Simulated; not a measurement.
# Bi2Te2Y, PBE with spin-orbit coupling: a self-consistent calculation at fixed positions

Program: an electronic-structure code (development build), plane waves with its own PAW datasets. The cell is a known structure type with other elements put in, then strained and with its atoms displaced. It was generated, and needn't be a real material.

## Input

Lengths are in Å, energies in eV and positions fractional. Keys for the starting density, mixing and convergence are left out.

```yaml
crystal:
  lattice:
    - [4.096016, 0.075956, 0.017673]
    - [-1.982228, 3.807083, -0.062569]
    - [-1.98481, 1.098814, 10.189785]
  atoms:
    - { symbol: Bi, position: [0.113391, 0.875134, 0.330973] }
    - { symbol: Bi, position: [0.923136, 0.131325, 0.672267] }
    - { symbol: Te, position: [0.705716, 0.269413, 0.15289] }
    - { symbol: Te, position: [0.297787, 0.729483, 0.851883] }
    - { symbol: "Y", position: [0.489758, 0.495066, 0.499098] }
kpoints:
  mp_grid: { grid: [5, 5, 2], shift: [0.5, 0.5, 0.5] }
magnetization:
  noncollinear: true
  spin_orbit: true
scf:
  occupations: { method: fermi_dirac }
hamiltonian:
  pseudopotentials: { kind: paw_fr }
  xc: pbe
basis:
  ecutwfc: 420
```

## Result

- Free energy: -42690.3307 eV per cell, -8538.0661 eV per atom (its zero depends on the PAW datasets)
- Energy extrapolated to zero smearing: -42690.2480 eV per cell
- Valence electrons: 73
- k-points at the start of the run: 25
- Spin: spinor wavefunctions, with every site's spin moment under 0.01 μB

Electrons near each atom are the smooth valence density's integral over a sphere (radii in Å: Bi 1.40, Te 1.40, Y 1.40). The spheres may overlap, only waves up to 11 Å⁻¹ are summed, and the values aren't ionic charges.

| Atom | Electrons |
|---|---|
| Bi 1 | 13.04 |
| Bi 2 | 13.02 |
| Te 3 | 13.97 |
| Te 4 | 13.97 |
| Y 5 | 9.03 |

Long-wave Fourier components of the smooth valence density, as its integral over the cell times exp(-iG·r), in electrons:

| h k l | d, Å | Re | Im |
|---|---|---|---|
| 0 0 1 | 10.213 | -5.80 | -0.18 |
| 0 0 2 | 5.107 | -12.6 | 0.60 |
| 0 1 0 | 3.826 | 4.24 | -0.50 |
| 0 1 1 | 3.702 | -7.03 | 0.29 |
| 1 0 0 | 3.640 | 3.07 | -2.15 |
| 1 0 -1 | 3.572 | -12.2 | 0.12 |
| 1 -1 -1 | 3.528 | 3.88 | -1.40 |
| 1 -1 0 | 3.484 | -10.2 | 0.21 |
| 0 1 -1 | 3.474 | 3.81 | 0.62 |
| 0 0 3 | 3.404 | -7.84 | 0.24 |
| 1 0 1 | 3.301 | 2.72 | 2.04 |
| 0 1 2 | 3.214 | -40.2 | 0.91 |
| 1 -1 -2 | 3.203 | 3.34 | 1.49 |
| 1 0 -2 | 3.155 | -36.7 | 0.83 |

This state isn't known to be the ground state.
